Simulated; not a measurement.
# YPd2Si2, PBE: a self-consistent calculation at fixed positions

Program: an electronic-structure code (development build), plane waves with its own PAW datasets. The cell is disordered. It was generated, and needn't be a real material.

## Input

Lengths are in Å, energies in eV and positions fractional. Keys for the starting density, mixing and convergence are left out.

```yaml
crystal:
  lattice:
    - [4.649556, -0.210446, 0.738426]
    - [1.060112, 4.59773, 0.371029]
    - [0.090514, -0.309918, 4.430087]
  atoms:
    - { symbol: "Y", position: [0.166903, 0.98954, 0.622833] }
    - { symbol: Pd, position: [0.748134, 0.933827, 0.202696] }
    - { symbol: Pd, position: [0.126234, 0.429941, 0.116763] }
    - { symbol: Si, position: [0.635936, 0.59375, 0.797448] }
    - { symbol: Si, position: [0.586994, 0.462613, 0.309175] }
kpoints:
  mp_grid: { grid: [4, 4, 4], shift: [0.0, 0.5, 0.0] }
magnetization:
  spin_polarized: false
scf:
  occupations: { method: fermi_dirac }
  lower_state_search: "off"
hamiltonian:
  pseudopotentials: { kind: paw }
  xc: pbe
basis:
  ecutwfc: 420
```

## Result

- Free energy: -19068.2193 eV per cell, -3813.6439 eV per atom (its zero depends on the PAW datasets)
- Energy extrapolated to zero smearing: -19068.1831 eV per cell
- Valence electrons: 55
- k-points at the start of the run: 32
- Spin: not polarised

Electrons near each atom are the smooth valence density's integral over a sphere (radii in Å: Y 1.40, Pd 1.40, Si 1.40). The spheres may overlap, only waves up to 11 Å⁻¹ are summed, and the values aren't ionic charges.

| Atom | Electrons |
|---|---|
| Y 1 | 8.82 |
| Pd 2 | 17.42 |
| Pd 3 | 17.34 |
| Si 4 | 3.43 |
| Si 5 | 3.71 |

Long-wave Fourier components of the smooth valence density, as its integral over the cell times exp(-iG·r), in electrons:

| h k l | d, Å | Re | Im |
|---|---|---|---|
| 0 1 0 | 4.646 | 3.57 | 0.93 |
| 1 0 0 | 4.551 | 10.4 | 0.62 |
| 0 0 1 | 4.369 | 9.60 | -18.4 |
| 1 1 0 | 3.613 | -12.6 | 9.23 |
| 1 0 1 | 3.480 | 14.2 | -2.88 |
| 0 1 -1 | 3.215 | -8.77 | -3.11 |
| 0 1 1 | 3.152 | -8.60 | -1.69 |
| 1 -1 0 | 2.980 | 4.68 | 16.1 |
| 1 1 1 | 2.977 | 4.59 | 22.0 |
| 1 0 -1 | 2.902 | -3.99 | 3.77 |
| 1 -1 1 | 2.627 | 15.3 | 12.8 |
| 1 1 -1 | 2.625 | -24.8 | -3.89 |
| 1 -1 -1 | 2.325 | -18.1 | 11.4 |
| 0 2 0 | 2.323 | 15.9 | 14.0 |

This state isn't known to be the ground state.
